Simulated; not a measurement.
# Ge2S2La, a composed functional: a self-consistent calculation at fixed positions

Program: an electronic-structure code (development build), plane waves with its own PAW datasets. The cell is a known structure type with other elements put in, at an estimated volume. It was generated, and needn't be a real material.

## Input

Lengths are in Å, energies in eV and positions fractional. Keys for the starting density, mixing and convergence are left out.

```yaml
crystal:
  lattice:
    - [2.221426, 3.847621, 0.0]
    - [-2.221426, 3.847621, 0.0]
    - [0.0, 0.0, 7.25104]
  atoms:
    - { symbol: Ge, position: [0.3333, 0.3334, 0.27192] }
    - { symbol: Ge, position: [0.6667, 0.6666, 0.72808] }
    - { symbol: S, position: [0.3333, 0.3334, 0.6387] }
    - { symbol: S, position: [0.6667, 0.6666, 0.3613] }
    - { symbol: La, position: [0.0, 0.0, 0.0] }
kpoints:
  mp_grid: { grid: [5, 5, 3], shift: [0.0, 0.0, 0.5] }
magnetization:
  spin_polarized: false
scf:
  occupations: { method: fermi_dirac }
  lower_state_search: "off"
hamiltonian:
  pseudopotentials: { kind: paw }
  xc: { exchange: { rpbe: 0.55, pbe: 0.45 }, correlation: pbe }
basis:
  ecutwfc: 420
```

## Result

- Free energy: -16660.4500 eV per cell, -3332.0900 eV per atom (its zero depends on the PAW datasets)
- Energy extrapolated to zero smearing: -16660.3800 eV per cell
- Valence electrons: 51
- k-points at the start of the run: 24
- Spin: not polarised

Electrons near each atom are the smooth valence density's integral over a sphere (radii in Å: Ge 1.40, S 1.32, La 1.40). The spheres may overlap, only waves up to 11 Å⁻¹ are summed, and the values aren't ionic charges.

| Atom | Electrons |
|---|---|
| Ge 1 | 12.72 |
| Ge 2 | 12.72 |
| S 3 | 5.18 |
| S 4 | 5.18 |
| La 5 | 8.21 |

Long-wave Fourier components of the smooth valence density, as its integral over the cell times exp(-iG·r), in electrons:

| h k l | d, Å | Re | Im |
|---|---|---|---|
| 0 0 1 | 7.251 | -1.33 | 0.00 |
| 0 1 0 | 3.848 | -8.94 | 0.00 |
| 1 0 0 | 3.848 | -8.92 | 0.00 |
| 1 1 0 | 3.848 | -8.92 | 0.00 |
| 0 0 2 | 3.626 | -16.3 | 0.00 |
| 0 1 1 | 3.399 | -5.31 | 0.00 |
| 0 1 -1 | 3.399 | 21.6 | 0.00 |
| 1 0 1 | 3.399 | -5.32 | 0.00 |
| 1 0 -1 | 3.399 | 21.6 | 0.00 |
| 1 1 1 | 3.399 | 21.6 | 0.00 |
| 1 1 -1 | 3.399 | -5.32 | 0.00 |
| 0 1 2 | 2.639 | 12.7 | 0.00 |
| 0 1 -2 | 2.639 | 11.5 | 0.00 |
| 1 0 2 | 2.639 | 12.7 | 0.00 |

This state isn't known to be the ground state.
